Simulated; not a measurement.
# Al4Y2Ge2Ni, PBE +U: a self-consistent calculation at fixed positions

Program: an electronic-structure code (development build), plane waves with its own PAW datasets. The cell is a known structure type with other elements put in, then strained and with its atoms displaced. It was generated, and needn't be a real material.

## Input

Lengths are in Å, energies in eV and positions fractional. Keys for the starting density, mixing and convergence are left out.

```yaml
crystal:
  lattice:
    - [-0.088739, 4.133901, 0.013971]
    - [4.20232, -0.088739, -0.028818]
    - [2.124202, 1.9899, -9.980434]
  atoms:
    - { symbol: Al, position: [0.082696, 0.602627, 0.846695] }
    - { symbol: Al, position: [0.550262, 0.020655, 0.875169] }
    - { symbol: Al, position: [0.86908, 0.388747, 0.144349] }
    - { symbol: Al, position: [0.396395, 0.885171, 0.165341] }
    - { symbol: "Y", position: [0.156951, 0.21291, 0.626799] }
    - { symbol: "Y", position: [0.769206, 0.790268, 0.374183] }
    - { symbol: Ge, position: [0.300637, 0.344694, 0.321821] }
    - { symbol: Ge, position: [0.626639, 0.667714, 0.68249] }
    - { symbol: Ni, position: [0.059702, 0.963176, 0.994342] }
kpoints:
  mp_grid: { grid: [5, 5, 2], shift: [0.5, 0.0, 0.0] }
magnetization:
  spin_polarized: false
scf:
  occupations: { method: fermi_dirac }
  lower_state_search: "off"
hamiltonian:
  pseudopotentials: { kind: paw }
  xc: pbe
  hubbard:
    projectors: all-electron-ortho-atomic
    sites: [{ species: Ni, l: d, u_eff: 2.42 }]
basis:
  ecutwfc: 420
```

## Result

- Free energy: -24280.1612 eV per cell, -2697.7957 eV per atom (its zero depends on the PAW datasets)
- Energy extrapolated to zero smearing: -24280.1090 eV per cell
- Valence electrons: 80
- k-points at the start of the run: 26
- Spin: not polarised

Electrons near each atom are the smooth valence density's integral over a sphere (radii in Å: Al 1.40, Y 1.40, Ge 1.40, Ni 1.38). The spheres may overlap, only waves up to 11 Å⁻¹ are summed, and the values aren't ionic charges.

| Atom | Electrons |
|---|---|
| Al 1 | 2.21 |
| Al 2 | 2.29 |
| Al 3 | 2.08 |
| Al 4 | 2.24 |
| Y 5 | 8.93 |
| Y 6 | 8.98 |
| Ge 7 | 13.15 |
| Ge 8 | 13.10 |
| Ni 9 | 17.95 |

Eigenvalues of the Hubbard occupation matrices (for one spin):

- Ni 9 3d: 0.87 0.88 0.90 0.93 0.93

Long-wave Fourier components of the smooth valence density, as its integral over the cell times exp(-iG·r), in electrons:

| h k l | d, Å | Re | Im |
|---|---|---|---|
| 0 0 1 | 9.972 | -1.84 | 0.50 |
| 0 0 2 | 4.986 | -1.22 | 1.75 |
| 0 1 1 | 4.120 | 9.88 | 4.87 |
| 0 1 0 | 4.098 | 6.83 | 4.64 |
| 1 0 0 | 4.050 | 7.43 | -7.29 |
| 1 0 1 | 4.040 | 8.33 | -6.14 |
| 0 1 2 | 3.572 | 22.5 | 3.16 |
| 0 1 -1 | 3.529 | 25.1 | 2.61 |
| 1 0 -1 | 3.519 | 22.5 | -3.69 |
| 1 0 2 | 3.499 | 23.3 | -2.71 |
| 0 0 3 | 3.324 | 40.0 | 1.08 |
| 1 -1 0 | 3.010 | 38.1 | -0.18 |
| 0 1 3 | 2.912 | 15.4 | 4.91 |
| 1 -1 -1 | 2.893 | -4.14 | -11.9 |

This state isn't known to be the ground state.
